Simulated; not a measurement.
# Zr4C2S2, PBE: a self-consistent calculation at fixed positions

Program: an electronic-structure code (development build), plane waves with its own PAW datasets. The cell matches entry 9008972 of the Crystallography Open Database, at 1.011 times its volume per atom.

## Input

Lengths are in Å, energies in eV and positions fractional. Keys for the starting density, mixing and convergence are left out.

```yaml
crystal:
  lattice:
    - [1.704174, 2.951714, 0.0]
    - [-1.704174, 2.951714, 0.0]
    - [0.0, 0.0, 12.154036]
  atoms:
    - { symbol: Zr, position: [0.33333, 0.33334, 0.099] }
    - { symbol: Zr, position: [0.66666, 0.66667, 0.599] }
    - { symbol: Zr, position: [0.33333, 0.33334, 0.401] }
    - { symbol: Zr, position: [0.66667, 0.66667, 0.901] }
    - { symbol: C, position: [0.0, 0.0, 0.0] }
    - { symbol: C, position: [0.0, 0.0, 0.5] }
    - { symbol: S, position: [0.66667, 0.66666, 0.25] }
    - { symbol: S, position: [0.33334, 0.33333, 0.75] }
kpoints:
  mp_grid: { grid: [6, 6, 2], shift: [0.0, 0.0, 0.0] }
magnetization:
  spin_polarized: false
scf:
  occupations: { method: cold, width: 0.0251 }
  lower_state_search: "off"
hamiltonian:
  pseudopotentials: { kind: paw }
  xc: pbe
basis:
  ecutwfc: 420
```

## Result

- Free energy: -19052.4768 eV per cell, -2381.5596 eV per atom (its zero depends on the PAW datasets)
- Energy extrapolated to zero smearing: -19052.4767 eV per cell
- Valence electrons: 68
- k-points at the start of the run: 14
- Spin: not polarised

Electrons near each atom are the smooth valence density's integral over a sphere (radii in Å: Zr 1.40, C 1.06, S 1.32). The spheres may overlap, only waves up to 11 Å⁻¹ are summed, and the values aren't ionic charges.

| Atom | Electrons |
|---|---|
| Zr 1 | 10.26 |
| Zr 2 | 10.26 |
| Zr 3 | 10.26 |
| Zr 4 | 10.26 |
| C 5 | 3.90 |
| C 6 | 3.90 |
| S 7 | 5.55 |
| S 8 | 5.55 |

Long-wave Fourier components of the smooth valence density, as its integral over the cell times exp(-iG·r), in electrons:

| h k l | d, Å | Re | Im |
|---|---|---|---|
| 0 0 2 | 6.077 | 10.1 | 0.00 |
| 0 0 4 | 3.038 | -8.56 | 0.00 |
| 0 1 0 | 2.952 | -9.37 | 0.00 |
| 1 0 0 | 2.952 | -9.37 | 0.00 |
| 1 1 0 | 2.952 | -9.37 | 0.00 |
| 0 1 1 | 2.868 | -7.09 | 0.00 |
| 0 1 -1 | 2.868 | 7.09 | 0.00 |
| 1 0 1 | 2.868 | -7.09 | 0.00 |
| 1 0 -1 | 2.868 | 7.09 | 0.00 |
| 1 1 1 | 2.868 | 7.09 | 0.00 |
| 1 1 -1 | 2.868 | -7.09 | 0.00 |
| 0 1 2 | 2.655 | 2.97 | 0.00 |
| 0 1 -2 | 2.655 | 2.97 | 0.00 |
| 1 0 2 | 2.655 | 2.97 | 0.00 |

This state isn't known to be the ground state.
